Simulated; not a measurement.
# Mo2B4Os4, PBE: a self-consistent calculation at fixed positions

Program: an electronic-structure code (development build), plane waves with its own PAW datasets. The cell is a known structure type with other elements put in, then strained and with its atoms displaced. It was generated, and needn't be a real material.

## Input

Lengths are in Å, energies in eV and positions fractional. Keys for the starting density, mixing and convergence are left out.

```yaml
crystal:
  lattice:
    - [-3.048237, 4.304212, 0.004819]
    - [3.023184, -0.012606, 4.77485]
    - [3.091169, 4.334957, -0.055368]
  atoms:
    - { symbol: Mo, position: [0.242195, 0.49984, 0.254066] }
    - { symbol: B, position: [0.565745, 0.499788, 0.583219] }
    - { symbol: B, position: [0.932716, 0.500482, 0.916654] }
    - { symbol: B, position: [0.32011, 0.004599, 0.317021] }
    - { symbol: B, position: [0.689565, 0.009077, 0.684689] }
    - { symbol: Mo, position: [0.998775, 0.011863, 0.005923] }
    - { symbol: Os, position: [0.874391, 0.767749, 0.623193] }
    - { symbol: Os, position: [0.620542, 0.233719, 0.874766] }
    - { symbol: Os, position: [0.365115, 0.72735, 0.635193] }
    - { symbol: Os, position: [0.634016, 0.273594, 0.360335] }
kpoints:
  mp_grid: { grid: [4, 4, 4], shift: [0.0, 0.5, 0.5] }
magnetization:
  spin_polarized: false
scf:
  occupations: { method: fermi_dirac }
  lower_state_search: "off"
hamiltonian:
  pseudopotentials: { kind: paw }
  xc: pbe
basis:
  ecutwfc: 420
```

## Result

- Free energy: -56068.1442 eV per cell, -5606.8144 eV per atom (its zero depends on the PAW datasets)
- Energy extrapolated to zero smearing: -56068.0054 eV per cell
- Valence electrons: 104
- k-points at the start of the run: 32
- Spin: not polarised

Electrons near each atom are the smooth valence density's integral over a sphere (radii in Å: Mo 1.40, B 1.15, Os 1.40). The spheres may overlap, only waves up to 11 Å⁻¹ are summed, and the values aren't ionic charges.

| Atom | Electrons |
|---|---|
| Mo 1 | 12.24 |
| B 2 | 3.95 |
| B 3 | 3.81 |
| B 4 | 3.60 |
| B 5 | 3.85 |
| Mo 6 | 12.24 |
| Os 7 | 15.76 |
| Os 8 | 15.84 |
| Os 9 | 15.69 |
| Os 10 | 15.59 |

Long-wave Fourier components of the smooth valence density, as its integral over the cell times exp(-iG·r), in electrons:

| h k l | d, Å | Re | Im |
|---|---|---|---|
| 0 1 0 | 4.804 | -1.01 | -1.01 |
| 0 0 1 | 4.496 | -7.61 | 8.37 |
| 1 0 0 | 4.438 | -7.27 | 8.48 |
| 0 1 1 | 4.413 | -7.07 | -8.37 |
| 1 -1 0 | 4.405 | -7.23 | -6.10 |
| 1 0 1 | 4.319 | -0.36 | -0.56 |
| 1 -1 1 | 3.231 | 7.23 | 0.39 |
| 1 1 1 | 3.194 | 7.50 | -0.56 |
| 1 -1 -1 | 3.069 | 0.01 | -0.02 |
| 0 1 -1 | 2.729 | 19.8 | -19.0 |
| 1 1 0 | 2.705 | 19.0 | 18.2 |
| 1 -2 0 | 2.683 | 20.0 | -18.0 |
| 0 2 1 | 2.674 | 19.0 | -20.0 |
| 1 0 -1 | 2.610 | 15.2 | 0.76 |

This state isn't known to be the ground state.
